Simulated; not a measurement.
# F6Cs2MnK, r2SCAN: a self-consistent calculation at fixed positions

Program: an electronic-structure code (development build), plane waves with its own PAW datasets. The cell is strained, with displaced atoms. It was generated, and needn't be a real material.

## Input

Lengths are in Å, energies in eV and positions fractional. Keys for the starting density, mixing and convergence are left out.

```yaml
crystal:
  lattice:
    - [0.057536, 6.154357, 0.04394]
    - [6.245831, 0.057536, 0.099827]
    - [3.078508, 3.073738, -4.341573]
  atoms:
    - { symbol: F, position: [0.211554, 0.22136, 0.577203] }
    - { symbol: F, position: [0.762219, 0.761005, 0.471867] }
    - { symbol: F, position: [0.180317, 0.231045, 0.016671] }
    - { symbol: F, position: [0.177947, 0.767268, 0.024602] }
    - { symbol: F, position: [0.788789, 0.765803, 0.99957] }
    - { symbol: F, position: [0.749699, 0.215255, 0.0037] }
    - { symbol: Cs, position: [0.242359, 0.783387, 0.442351] }
    - { symbol: Cs, position: [0.77507, 0.2714, 0.457994] }
    - { symbol: Mn, position: [0.994065, 0.014714, 0.024623] }
    - { symbol: K, position: [0.499271, 0.492184, 0.977255] }
kpoints:
  mp_grid: { grid: [4, 4, 4], shift: [0.0, 0.0, 0.0] }
magnetization:
  spin_polarized: false
scf:
  occupations: { method: fermi_dirac }
  lower_state_search: "off"
hamiltonian:
  pseudopotentials: { kind: paw }
  xc: r2scan
basis:
  ecutwfc: 500
```

## Result

- Free energy: -21686.0181 eV per cell, -2168.6018 eV per atom (its zero depends on the PAW datasets)
- Energy extrapolated to zero smearing: -21685.8328 eV per cell
- Valence electrons: 84
- k-points at the start of the run: 36
- Spin: not polarised

Electrons near each atom are the smooth valence density's integral over a sphere (radii in Å: F 0.96, Cs 1.40, Mn 1.40, K 1.40). The spheres may overlap, only waves up to 11 Å⁻¹ are summed, and the values aren't ionic charges.

| Atom | Electrons |
|---|---|
| F 1 | 6.72 |
| F 2 | 6.74 |
| F 3 | 6.80 |
| F 4 | 6.74 |
| F 5 | 6.70 |
| F 6 | 6.74 |
| Cs 7 | 6.72 |
| Cs 8 | 6.72 |
| Mn 9 | 15.33 |
| K 10 | 8.01 |

Long-wave Fourier components of the smooth valence density, as its integral over the cell times exp(-iG·r), in electrons:

| h k l | d, Å | Re | Im |
|---|---|---|---|
| 0 1 0 | 5.176 | 11.2 | -1.29 |
| 1 0 0 | 5.080 | 16.1 | 1.72 |
| 0 1 1 | 5.020 | 11.9 | -4.67 |
| 1 0 1 | 5.014 | 11.9 | -2.54 |
| 1 1 1 | 4.423 | 21.5 | -0.53 |
| 0 0 1 | 4.411 | 22.0 | -4.05 |
| 1 -1 0 | 4.343 | 21.8 | -0.53 |
| 1 1 0 | 3.176 | 12.2 | -1.21 |
| 0 2 1 | 3.121 | 11.1 | -2.79 |
| 1 -1 1 | 3.115 | 11.1 | 3.76 |
| 2 0 1 | 3.077 | 13.9 | -3.70 |
| 1 -1 -1 | 3.075 | 11.8 | -2.29 |
| 1 1 2 | 3.073 | 10.5 | 3.32 |
| 1 2 1 | 2.700 | 2.52 | -3.93 |

This state isn't known to be the ground state.
